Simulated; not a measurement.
# O6Cr2, r2SCAN: a self-consistent calculation at fixed positions

Program: an electronic-structure code (development build), plane waves with its own PAW datasets. The cell is strained, with displaced atoms. It was generated, and needn't be a real material.

## Input

Lengths are in Å, energies in eV and positions fractional. Keys for the starting density, mixing and convergence are left out.

```yaml
crystal:
  lattice:
    - [2.47059686, 4.40151527, 0.02066498]
    - [2.46840197, -4.40028688, 0.00322137]
    - [-0.02864466, -0.01170722, -5.96150871]
  atoms:
    - { symbol: O, position: [0.14346364, 0.45587228, 0.7238983] }
    - { symbol: O, position: [0.47378517, 0.13470853, 0.23846726] }
    - { symbol: Cr, position: [0.90457075, 0.12325865, 0.77417013] }
    - { symbol: Cr, position: [0.10092928, 0.88851868, 0.26189096] }
    - { symbol: O, position: [0.90150815, 0.8982223, 0.98861645] }
    - { symbol: O, position: [0.84388433, 0.84789564, 0.50978918] }
    - { symbol: O, position: [0.69010253, 0.20131885, 0.73035525] }
    - { symbol: O, position: [0.20517958, 0.64743131, 0.24495423] }
kpoints:
  mp_grid: { grid: [4, 4, 3], shift: [0.0, 0.5, 0.5] }
magnetization:
  spin_polarized: false
scf:
  occupations: { method: fermi_dirac }
  lower_state_search: "off"
hamiltonian:
  pseudopotentials: { kind: paw }
  xc: r2scan
basis:
  ecutwfc: 500
```

## Result

- Free energy: -10168.4112 eV per cell, -1271.0514 eV per atom (its zero depends on the PAW datasets)
- Energy extrapolated to zero smearing: -10168.4109 eV per cell
- Valence electrons: 64
- k-points at the start of the run: 24
- Spin: not polarised

Electrons near each atom are the smooth valence density's integral over a sphere (radii in Å: O 0.95, Cr 1.40). The spheres may overlap, only waves up to 11 Å⁻¹ are summed, and the values aren't ionic charges.

| Atom | Electrons |
|---|---|
| O 1 | 5.84 |
| O 2 | 5.59 |
| Cr 3 | 17.87 |
| Cr 4 | 15.61 |
| O 5 | 5.73 |
| O 6 | 5.55 |
| O 7 | 6.25 |
| O 8 | 5.68 |

Long-wave Fourier components of the smooth valence density, as the integral over the cell of the density times exp(-iG·r), in electrons:

| h k l | d, Å | Re | Im |
|---|---|---|---|
| 0 0 1 | 5.961 | -0.13 | 0.53 |
| 1 -1 0 | 4.401 | 0.49 | 2.03 |
| 1 0 0 | 4.308 | 22.6 | 2.00 |
| 0 1 0 | 4.306 | 20.2 | 0.75 |
| 1 -1 -1 | 3.547 | 26.6 | 0.28 |
| 1 -1 1 | 3.534 | -25.1 | 1.82 |
| 1 0 -1 | 3.509 | 19.3 | -5.38 |
| 0 1 -1 | 3.502 | -16.5 | 1.64 |
| 0 1 1 | 3.480 | 21.2 | -5.49 |
| 1 0 1 | 3.475 | -16.6 | 5.15 |
| 0 0 2 | 2.981 | -26.0 | 0.78 |
| 2 -1 0 | 2.523 | 4.06 | 12.8 |
| 1 -2 0 | 2.522 | 1.05 | -15.1 |
| 1 -1 -2 | 2.472 | 15.5 | -3.83 |

This state isn't known to be the ground state. Spin polarisation was switched off, and a magnetic state may lie much lower.
